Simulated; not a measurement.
# GaSrGeH, a composed functional: a self-consistent calculation at fixed positions

Program: an electronic-structure code (development build), plane waves with its own PAW datasets. The cell is a known structure type with other elements put in, then strained and with its atoms displaced. It was generated, and needn't be a real material.

## Input

Lengths are in Å, energies in eV and positions fractional. Keys for the starting density, mixing and convergence are left out.

```yaml
crystal:
  lattice:
    - [2.084645, 3.665717, -0.095376]
    - [-2.191334, 3.727314, -0.082246]
    - [-0.015809, -0.123476, 5.240119]
  atoms:
    - { symbol: Ga, position: [0.639847, 0.675176, 0.520102] }
    - { symbol: Sr, position: [0.001, 0.026194, 0.984107] }
    - { symbol: Ge, position: [0.296579, 0.365343, 0.464193] }
    - { symbol: H, position: [0.720415, 0.691212, 0.886639] }
kpoints:
  mp_grid: { grid: [5, 5, 4], shift: [0.5, 0.0, 0.5] }
magnetization:
  spin_polarized: false
scf:
  occupations: { method: cold, width: 0.2188 }
  lower_state_search: "off"
hamiltonian:
  pseudopotentials: { kind: paw }
  xc: { exchange: r2scan, correlation: pbe }
basis:
  ecutwfc: 500
```

## Result

- Free energy: -11664.8903 eV per cell, -2916.2226 eV per atom (its zero depends on the PAW datasets)
- Energy extrapolated to zero smearing: -11664.8903 eV per cell
- Valence electrons: 38
- k-points at the start of the run: 50
- Spin: not polarised

Electrons near each atom are the smooth valence density's integral over a sphere (radii in Å: Ga 1.40, Sr 1.40, Ge 1.40, H 0.66). The spheres may overlap, only waves up to 11 Å⁻¹ are summed, and the values aren't ionic charges.

| Atom | Electrons |
|---|---|
| Ga 1 | 12.13 |
| Sr 2 | 7.99 |
| Ge 3 | 13.10 |
| H 4 | 0.66 |

Long-wave Fourier components of the smooth valence density, as its integral over the cell times exp(-iG·r), in electrons:

| h k l | d, Å | Re | Im |
|---|---|---|---|
| 0 0 1 | 5.236 | -15.1 | 0.01 |
| 0 1 0 | 3.747 | -6.49 | 0.66 |
| 1 1 0 | 3.692 | -4.89 | -1.35 |
| 1 0 0 | 3.654 | -4.05 | -1.89 |
| 1 1 -1 | 3.087 | 9.54 | -1.69 |
| 0 1 -1 | 3.073 | 18.0 | -2.39 |
| 1 0 -1 | 3.039 | 16.6 | 2.44 |
| 0 1 1 | 3.022 | 11.7 | 0.07 |
| 1 0 1 | 2.955 | 9.38 | 2.91 |
| 1 1 1 | 2.952 | 15.6 | -0.12 |
| 0 0 2 | 2.618 | 19.9 | 3.19 |
| 1 1 -2 | 2.185 | 0.30 | -0.30 |
| 0 1 -2 | 2.164 | -8.83 | 1.87 |
| 1 2 0 | 2.160 | 17.9 | -2.10 |

This state isn't known to be the ground state.
